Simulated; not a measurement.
# Mn2O4, PBE +U: a self-consistent calculation at fixed positions

Program: an electronic-structure code (development build), plane waves with its own PAW datasets. The cell is a known structure type with other elements put in, at an estimated volume. It was generated, and needn't be a real material.

## Input

Lengths are in Å, energies in eV and positions fractional. Keys for the starting density, mixing and convergence are left out.

```yaml
crystal:
  lattice:
    - [4.36105527, 0.0, 0.0]
    - [0.0, 4.36105527, 0.0]
    - [0.0, 0.0, 2.86674699]
  atoms:
    - { symbol: Mn, position: [0.0, 0.0, 0.0], spin: 3.0 }
    - { symbol: Mn, position: [0.5, 0.5, 0.5], spin: -3.0 }
    - { symbol: O, position: [0.304, 0.304, 0.0] }
    - { symbol: O, position: [0.696, 0.696, 0.0] }
    - { symbol: O, position: [0.804, 0.196, 0.5] }
    - { symbol: O, position: [0.196, 0.804, 0.5] }
kpoints:
  mp_grid: { grid: [4, 4, 6], shift: [0.5, 0.5, 0.0] }
magnetization:
  spin_polarized: true
scf:
  occupations: { method: fermi_dirac, width: 0.0122 }
hamiltonian:
  pseudopotentials: { kind: paw }
  xc: pbe
  hubbard:
    projectors: all-electron-ortho-atomic
    sites: [{ species: Mn, l: d, u_eff: 3.99 }]
basis:
  ecutwfc: 420
```

## Result

- Free energy: -10062.0275 eV per cell, -1677.0046 eV per atom (its zero depends on the PAW datasets)
- Energy extrapolated to zero smearing: -10062.0275 eV per cell
- Valence electrons: 54
- k-points at the start of the run: 24
- Spin: collinear
- Total spin moment of the cell: about 0.0 μB

Electrons near each atom are the smooth valence density's integral over a sphere (radii in Å: Mn 1.40, O 0.95). The spheres may overlap, only waves up to 11 Å⁻¹ are summed, and the values aren't ionic charges. The spin moments are the program's own, from other spheres that don't overlap.

| Atom | Electrons | Spin moment, μB |
|---|---|---|
| Mn 1 | 16.02 | 2.53 |
| Mn 2 | 16.02 | -2.53 |
| O 3 | 5.78 | -0.01 |
| O 4 | 5.78 | -0.01 |
| O 5 | 5.78 | 0.01 |
| O 6 | 5.78 | 0.01 |

Long-wave Fourier components of the smooth valence density, as its integral over the cell times exp(-iG·r), in electrons:

| h k l | d, Å | Re | Im |
|---|---|---|---|
| 1 1 0 | 3.084 | 22.5 | 0.00 |
| 1 -1 0 | 3.084 | 22.5 | 0.00 |
| 0 1 1 | 2.396 | 12.4 | 0.00 |
| 0 1 -1 | 2.396 | 12.4 | 0.00 |
| 1 0 1 | 2.396 | 12.4 | 0.00 |
| 1 0 -1 | 2.396 | 12.4 | 0.00 |
| 0 2 0 | 2.180 | 5.70 | 0.00 |
| 2 0 0 | 2.180 | 5.70 | 0.00 |
| 1 1 1 | 2.100 | -11.5 | 0.00 |
| 1 1 -1 | 2.100 | -11.5 | 0.00 |
| 1 -1 1 | 2.100 | 11.5 | 0.00 |
| 1 -1 -1 | 2.100 | 11.5 | 0.00 |
| 1 2 0 | 1.950 | 6.96 | 0.00 |
| 1 -2 0 | 1.950 | -6.96 | 0.00 |

This state isn't known to be the ground state.
